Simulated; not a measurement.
# Br6H4, HSE06: a self-consistent calculation at fixed positions

Program: an electronic-structure code (development build), plane waves with its own PAW datasets. The cell is a known structure type with other elements put in, then strained and with its atoms displaced. It was generated, and needn't be a real material.

## Input

Lengths are in Å, energies in eV and positions fractional. Keys for the starting density, mixing and convergence are left out.

```yaml
crystal:
  lattice:
    - [3.23934, 5.586979, -0.011567]
    - [-3.06785, 5.487968, -0.084981]
    - [0.080938, -0.061454, 6.935462]
  atoms:
    - { symbol: Br, position: [0.361584, 0.700233, 0.995168] }
    - { symbol: Br, position: [0.315541, 0.051704, 0.487733] }
    - { symbol: Br, position: [0.970188, 0.345382, 0.991684] }
    - { symbol: Br, position: [0.642464, 0.316767, 0.49506] }
    - { symbol: Br, position: [0.667205, 0.976033, 0.987758] }
    - { symbol: Br, position: [0.048428, 0.635179, 0.485855] }
    - { symbol: H, position: [0.681826, 0.663689, 0.088056] }
    - { symbol: H, position: [0.319326, 0.344833, 0.613401] }
    - { symbol: H, position: [0.665096, 0.677767, 0.238481] }
    - { symbol: H, position: [0.341454, 0.317084, 0.744263] }
kpoints:
  mp_grid: { grid: [2, 2, 2], shift: [0, 0, 0] }
magnetization:
  spin_polarized: false
scf:
  occupations: { method: gaussian, width: 0.1383 }
hamiltonian:
  pseudopotentials: { kind: paw }
  xc: hse06
basis:
  ecutwfc: 420
```

## Result

The hybrid ran on the mesh above. Its free energy and density were then corrected to a 3×4×3 mesh, by adding the change that a PBE run showed between the two meshes.

- Free energy: -16764.6911 eV per cell, -1676.4691 eV per atom (its zero depends on the PAW datasets)
- Valence electrons: 46
- k-points at the start of the run: 8
- Spin: not polarised

Electrons near each atom are the smooth valence density's integral over a sphere (radii in Å: Br 1.40, H 0.66). The spheres may overlap, only waves up to 11 Å⁻¹ are summed, and the values aren't ionic charges.

| Atom | Electrons |
|---|---|
| Br 1 | 5.82 |
| Br 2 | 5.81 |
| Br 3 | 5.82 |
| Br 4 | 5.80 |
| Br 5 | 5.83 |
| Br 6 | 5.83 |
| H 7 | 0.56 |
| H 8 | 0.62 |
| H 9 | 0.45 |
| H 10 | 0.53 |

Long-wave Fourier components of the smooth valence density, as its integral over the cell times exp(-iG·r), in electrons:

| h k l | d, Å | Re | Im |
|---|---|---|---|
| 0 0 1 | 6.933 | 0.13 | -0.09 |
| 1 0 0 | 5.553 | -2.72 | -0.73 |
| 1 1 0 | 5.535 | -2.80 | -0.37 |
| 0 1 0 | 5.405 | -1.55 | -1.11 |
| 1 1 -1 | 4.364 | 1.60 | -5.33 |
| 1 0 1 | 4.360 | 0.86 | 4.11 |
| 0 1 -1 | 4.324 | -0.88 | 4.36 |
| 1 0 -1 | 4.310 | -1.68 | 4.58 |
| 1 1 1 | 4.288 | -1.68 | -5.19 |
| 0 1 1 | 4.204 | 2.91 | 4.44 |
| 0 0 2 | 3.467 | 20.0 | 0.95 |
| 2 1 0 | 3.229 | -6.57 | 0.34 |
| 1 -1 0 | 3.152 | -6.91 | 0.29 |
| 1 2 0 | 3.142 | -5.75 | 0.42 |

This state isn't known to be the ground state.
